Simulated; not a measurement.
# Yb2Co4, a composed functional +U: a self-consistent calculation at fixed positions

Program: an electronic-structure code (development build), plane waves with its own PAW datasets. The cell is a slab in vacuum. It was generated, and needn't be a real material.

## Input

Lengths are in Å, energies in eV and positions fractional. Keys for the starting density, mixing and convergence are left out.

```yaml
crystal:
  lattice:
    - [5.178511, 0.0, 0.0]
    - [2.560245, -4.502126, 0.0]
    - [0.0, 0.0, 11.813119]
  atoms:
    - { symbol: Yb, position: [0.081915, 0.050799, 0.074031], spin: 1.0 }
    - { symbol: Yb, position: [0.389826, 0.367408, 0.143548], spin: 1.0 }
    - { symbol: Co, position: [0.878556, 0.950875, 0.278384], spin: 3.0 }
    - { symbol: Co, position: [0.928885, 0.324857, 0.256409], spin: 3.0 }
    - { symbol: Co, position: [0.75712, 0.697044, 0.104628], spin: 3.0 }
    - { symbol: Co, position: [0.363621, 0.900014, 0.309622], spin: 3.0 }
kpoints:
  mp_grid: { grid: [4, 4, 1], shift: [0.5, 0.5, 0.0] }
magnetization:
  spin_polarized: true
scf:
  occupations: { method: fermi_dirac }
hamiltonian:
  pseudopotentials: { kind: paw }
  xc: { exchange: { b88: 0.61, slater: 0.39 }, correlation: pbesol }
  hubbard:
    projectors: all-electron-ortho-atomic
    sites:
      - { species: Co, l: d, u_eff: 3.75 }
      - { species: Yb, l: f, u_eff: 6.44 }
basis:
  ecutwfc: 420
```

## Result

- Free energy: -47795.8152 eV per cell, -7965.9692 eV per atom (its zero depends on the PAW datasets)
- Energy extrapolated to zero smearing: -47795.7609 eV per cell
- Valence electrons: 116
- k-points at the start of the run: 8
- Spin: collinear
- Total spin moment of the cell: about 7.6 μB

Electrons near each atom are the smooth valence density's integral over a sphere (radii in Å: Yb 1.40, Co 1.39). The spheres may overlap, only waves up to 11 Å⁻¹ are summed, and the values aren't ionic charges. The spin moments are the program's own, from other spheres that don't overlap.

| Atom | Electrons | Spin moment, μB |
|---|---|---|
| Yb 1 | 22.35 | -0.03 |
| Yb 2 | 22.25 | -0.05 |
| Co 3 | 16.60 | 1.81 |
| Co 4 | 16.85 | 1.69 |
| Co 5 | 16.34 | 1.90 |
| Co 6 | 16.23 | 1.92 |

Long-wave Fourier components of the smooth valence density, as the integral over the cell of the density times exp(-iG·r), in electrons:

| h k l | d, Å | Re | Im |
|---|---|---|---|
| 0 0 1 | 11.813 | 38.6 | -87.3 |
| 0 0 2 | 5.907 | -29.9 | -35.8 |
| 0 1 0 | 4.502 | 19.8 | -7.09 |
| 1 0 0 | 4.502 | 17.0 | -2.23 |
| 1 1 0 | 4.476 | 5.49 | -15.4 |
| 0 1 1 | 4.207 | -8.21 | -19.8 |
| 0 1 -1 | 4.207 | 4.66 | 6.31 |
| 1 0 1 | 4.207 | 8.04 | -13.5 |
| 1 0 -1 | 4.207 | 6.72 | 8.14 |
| 1 1 1 | 4.186 | -8.73 | -3.96 |
| 1 1 -1 | 4.186 | 9.49 | 2.94 |
| 0 0 3 | 3.938 | 1.93 | -7.29 |
| 0 1 2 | 3.581 | -13.3 | 19.2 |
| 0 1 -2 | 3.581 | 8.80 | -8.35 |

This state isn't known to be the ground state.
